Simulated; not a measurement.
# EuGe2Mg2, a composed functional: a self-consistent calculation at fixed positions

Program: an electronic-structure code (development build), plane waves with its own PAW datasets. The cell is a known structure type with other elements put in, at an estimated volume. It was generated, and needn't be a real material.

## Input

Lengths are in Å, energies in eV and positions fractional. Keys for the starting density, mixing and convergence are left out.

```yaml
crystal:
  lattice:
    - [2.129787, 3.688899, 0.0]
    - [-2.129787, 3.688899, 0.0]
    - [0.0, 0.0, 7.399166]
  atoms:
    - { symbol: Eu, position: [0.0, 0.0, 0.0] }
    - { symbol: Ge, position: [0.33333, 0.33334, 0.2684] }
    - { symbol: Ge, position: [0.66667, 0.66666, 0.7316] }
    - { symbol: Mg, position: [0.33333, 0.33334, 0.6383] }
    - { symbol: Mg, position: [0.66667, 0.66666, 0.3617] }
kpoints:
  mp_grid: { grid: [5, 5, 3], shift: [0.0, 0.0, 0.0] }
magnetization:
  spin_polarized: false
scf:
  occupations: { method: fermi_dirac }
  lower_state_search: standard
hamiltonian:
  pseudopotentials: { kind: paw }
  xc: { exchange: r2scan, correlation: pbesol }
basis:
  ecutwfc: 500
```

## Result

- Free energy: -21259.6752 eV per cell, -4251.9350 eV per atom (its zero depends on the PAW datasets)
- Energy extrapolated to zero smearing: -21259.6169 eV per cell
- Valence electrons: 65
- k-points at the start of the run: 38 (the crystal's symmetry wasn't imposed)
- Spin: not polarised

Electrons near each atom are the smooth valence density's integral over a sphere (radii in Å: Eu 1.40, Ge 1.40, Mg 1.40). The spheres may overlap, only waves up to 11 Å⁻¹ are summed, and the values aren't ionic charges.

| Atom | Electrons |
|---|---|
| Eu 1 | 14.59 |
| Ge 2 | 13.16 |
| Ge 3 | 13.16 |
| Mg 4 | 9.13 |
| Mg 5 | 9.13 |

Long-wave Fourier components of the smooth valence density, as its integral over the cell times exp(-iG·r), in electrons:

| h k l | d, Å | Re | Im |
|---|---|---|---|
| 0 0 1 | 7.399 | 0.12 | 0.00 |
| 0 0 2 | 3.700 | -12.6 | 0.00 |
| 0 1 0 | 3.689 | -7.41 | 0.00 |
| 1 0 0 | 3.689 | -7.41 | 0.00 |
| 1 1 0 | 3.689 | -7.41 | 0.00 |
| 0 1 1 | 3.301 | 8.29 | 0.00 |
| 0 1 -1 | 3.301 | 24.2 | 0.00 |
| 1 0 1 | 3.301 | 8.29 | 0.00 |
| 1 0 -1 | 3.301 | 24.2 | 0.00 |
| 1 1 1 | 3.301 | 24.2 | 0.00 |
| 1 1 -1 | 3.301 | 8.29 | 0.00 |
| 0 1 2 | 2.612 | 10.3 | 0.00 |
| 0 1 -2 | 2.612 | 26.0 | 0.00 |
| 1 0 2 | 2.612 | 10.3 | 0.00 |

This state isn't known to be the ground state.
